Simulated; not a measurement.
# YGe2Ru2, r2SCAN: a self-consistent calculation at fixed positions

Program: an electronic-structure code (development build), plane waves with its own PAW datasets. The cell is a known structure type with other elements put in, then strained and with its atoms displaced. It was generated, and needn't be a real material.

## Input

Lengths are in Å, energies in eV and positions fractional. Keys for the starting density, mixing and convergence are left out.

```yaml
crystal:
  lattice:
    - [-0.00421, 4.070956, -0.013902]
    - [4.183764, -0.00421, -0.017172]
    - [2.111136, 2.050665, -5.128313]
  atoms:
    - { symbol: "Y", position: [0.003668, 0.981304, 0.992233] }
    - { symbol: Ge, position: [0.397192, 0.365708, 0.24465] }
    - { symbol: Ge, position: [0.605191, 0.619658, 0.744063] }
    - { symbol: Ru, position: [0.720148, 0.195501, 0.526158] }
    - { symbol: Ru, position: [0.277546, 0.774238, 0.477234] }
kpoints:
  mp_grid: { grid: [5, 5, 4], shift: [0.0, 0.5, 0.5] }
magnetization:
  spin_polarized: false
scf:
  occupations: { method: fermi_dirac }
  lower_state_search: "off"
hamiltonian:
  pseudopotentials: { kind: paw }
  xc: r2scan
basis:
  ecutwfc: 500
```

## Result

- Free energy: -24249.7496 eV per cell, -4849.9499 eV per atom (its zero depends on the PAW datasets)
- Energy extrapolated to zero smearing: -24249.7003 eV per cell
- Valence electrons: 71
- k-points at the start of the run: 50
- Spin: not polarised

Electrons near each atom are the smooth valence density's integral over a sphere (radii in Å: Y 1.40, Ge 1.40, Ru 1.40). The spheres may overlap, only waves up to 11 Å⁻¹ are summed, and the values aren't ionic charges.

| Atom | Electrons |
|---|---|
| Y 1 | 8.84 |
| Ge 2 | 13.58 |
| Ge 3 | 13.72 |
| Ru 4 | 15.48 |
| Ru 5 | 15.47 |

Long-wave Fourier components of the smooth valence density, as its integral over the cell times exp(-iG·r), in electrons:

| h k l | d, Å | Re | Im |
|---|---|---|---|
| 0 0 1 | 5.113 | -18.4 | 0.69 |
| 0 1 1 | 3.883 | -11.2 | -0.34 |
| 0 1 0 | 3.861 | -2.90 | 0.63 |
| 1 0 1 | 3.791 | -6.03 | -0.20 |
| 1 0 0 | 3.773 | -14.9 | -0.06 |
| 1 -1 0 | 2.921 | 5.03 | -0.06 |
| 1 1 1 | 2.915 | 5.76 | 0.45 |
| 0 1 2 | 2.653 | 15.9 | 2.35 |
| 0 1 -1 | 2.632 | 10.6 | -0.27 |
| 1 0 2 | 2.622 | 20.7 | 1.20 |
| 1 0 -1 | 2.605 | 20.7 | -0.68 |
| 0 0 2 | 2.556 | 2.05 | -1.18 |
| 1 1 2 | 2.544 | 18.1 | 1.87 |
| 1 -1 -1 | 2.537 | 22.7 | -2.26 |

This state isn't known to be the ground state.
